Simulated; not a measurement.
# Ti2Cl2O2Br, PBE: a self-consistent calculation at fixed positions

Program: an electronic-structure code (development build), plane waves with its own PAW datasets. The cell is a crystal's, with a point defect. It was generated, and needn't be a real material.

## Input

Lengths are in Å, energies in eV and positions fractional. Keys for the starting density, mixing and convergence are left out.

```yaml
crystal:
  lattice:
    - [4.094823, -0.026123, 0.020359]
    - [-0.023297, 3.707088, -0.006009]
    - [0.043136, -0.014276, 8.705098]
  atoms:
    - { symbol: Ti, position: [0.011537, 0.507523, 0.112602] }
    - { symbol: Ti, position: [0.506375, 0.995577, 0.870178] }
    - { symbol: Cl, position: [0.019469, 0.993292, 0.311365] }
    - { symbol: Cl, position: [0.502035, 0.475687, 0.670332] }
    - { symbol: O, position: [0.998142, 0.008816, 0.943536] }
    - { symbol: O, position: [0.51197, 0.486303, 0.06776] }
    - { symbol: Br, position: [0.458015, 0.407496, 0.397763] }
kpoints:
  mp_grid: { grid: [5, 5, 2], shift: [0.5, 0.0, 0.5] }
magnetization:
  spin_polarized: false
scf:
  occupations: { method: fermi_dirac }
  lower_state_search: "off"
hamiltonian:
  pseudopotentials: { kind: paw }
  xc: pbe
basis:
  ecutwfc: 420
```

## Result

- Free energy: -11080.3706 eV per cell, -1582.9101 eV per atom (its zero depends on the PAW datasets)
- Energy extrapolated to zero smearing: -11080.2532 eV per cell
- Valence electrons: 57
- k-points at the start of the run: 25
- Spin: not polarised

Electrons near each atom are the smooth valence density's integral over a sphere (radii in Å: Ti 1.40, Cl 1.28, O 0.95, Br 1.40). The spheres may overlap, only waves up to 11 Å⁻¹ are summed, and the values aren't ionic charges.

| Atom | Electrons |
|---|---|
| Ti 1 | 10.71 |
| Ti 2 | 10.60 |
| Cl 3 | 6.26 |
| Cl 4 | 6.25 |
| O 5 | 5.59 |
| O 6 | 5.58 |
| Br 7 | 6.15 |

Long-wave Fourier components of the smooth valence density, as its integral over the cell times exp(-iG·r), in electrons:

| h k l | d, Å | Re | Im |
|---|---|---|---|
| 0 0 1 | 8.705 | 16.1 | -3.67 |
| 0 0 2 | 4.352 | 3.25 | 3.31 |
| 1 0 0 | 4.094 | -4.26 | -1.46 |
| 1 0 1 | 3.719 | 2.56 | -12.1 |
| 0 1 0 | 3.707 | -3.23 | -2.68 |
| 1 0 -1 | 3.691 | 5.80 | 14.4 |
| 0 1 -1 | 3.414 | 2.68 | -7.27 |
| 0 1 1 | 3.407 | 1.93 | 10.3 |
| 1 0 2 | 2.997 | 1.09 | -5.19 |
| 1 0 -2 | 2.968 | 0.24 | 5.55 |
| 0 0 3 | 2.902 | 1.53 | -3.23 |
| 0 1 -2 | 2.826 | -2.99 | -23.0 |
| 0 1 2 | 2.818 | -1.31 | 21.7 |
| 1 -1 0 | 2.765 | 3.27 | -1.51 |

This state isn't known to be the ground state.
